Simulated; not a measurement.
# AgNMn3, a composed functional: a self-consistent calculation at fixed positions

Program: an electronic-structure code (development build), plane waves with its own PAW datasets. The cell is strained, with displaced atoms. It was generated, and needn't be a real material.

## Input

Lengths are in Å, energies in eV and positions fractional. Keys for the starting density, mixing and convergence are left out.

```yaml
crystal:
  lattice:
    - [3.945659, -0.024863, -0.009008]
    - [-0.024863, 4.009795, 0.09058]
    - [-0.009008, 0.09058, 3.912033]
  atoms:
    - { symbol: Ag, position: [0.067867, 0.96403, 0.012611] }
    - { symbol: "N", position: [0.516364, 0.541386, 0.421367] }
    - { symbol: Mn, position: [0.978889, 0.521207, 0.523169] }
    - { symbol: Mn, position: [0.516766, 0.980244, 0.520029] }
    - { symbol: Mn, position: [0.476389, 0.5182, 0.930715] }
kpoints:
  mp_grid: { grid: [5, 5, 5], shift: [0.5, 0.0, 0.5] }
magnetization:
  spin_polarized: false
scf:
  occupations: { method: fermi_dirac, width: 0.0694 }
  lower_state_search: "off"
hamiltonian:
  pseudopotentials: { kind: paw }
  xc: { exchange: { b88: 0.14, rpbe: 0.86 }, correlation: lyp }
basis:
  ecutwfc: 420
```

## Result

- Free energy: -19693.6648 eV per cell, -3938.7330 eV per atom (its zero depends on the PAW datasets)
- Energy extrapolated to zero smearing: -19693.6040 eV per cell
- Valence electrons: 69
- k-points at the start of the run: 63
- Spin: not polarised

Electrons near each atom are the smooth valence density's integral over a sphere (radii in Å: Ag 1.40, N 1.02, Mn 1.40). The spheres may overlap, only waves up to 11 Å⁻¹ are summed, and the values aren't ionic charges.

| Atom | Electrons |
|---|---|
| Ag 1 | 18.33 |
| N 2 | 5.15 |
| Mn 3 | 14.93 |
| Mn 4 | 14.98 |
| Mn 5 | 15.06 |

Long-wave Fourier components of the smooth valence density, as its integral over the cell times exp(-iG·r), in electrons:

| h k l | d, Å | Re | Im |
|---|---|---|---|
| 0 1 0 | 4.006 | -1.20 | 8.88 |
| 1 0 0 | 3.945 | -2.26 | -4.64 |
| 0 0 1 | 3.909 | -1.52 | 5.30 |
| 0 1 1 | 2.864 | 5.17 | -3.48 |
| 1 -1 0 | 2.829 | 2.96 | -4.56 |
| 1 1 0 | 2.794 | 4.69 | -3.42 |
| 1 0 -1 | 2.783 | 4.62 | -5.57 |
| 1 0 1 | 2.771 | 4.74 | -12.2 |
| 0 1 -1 | 2.736 | 5.37 | 4.19 |
| 1 -1 -1 | 2.331 | 31.0 | -3.47 |
| 1 1 1 | 2.305 | 31.6 | -1.36 |
| 1 -1 1 | 2.254 | 27.8 | -4.54 |
| 1 1 -1 | 2.243 | 32.1 | -0.07 |
| 0 2 0 | 2.003 | 31.2 | 0.82 |

This state isn't known to be the ground state.
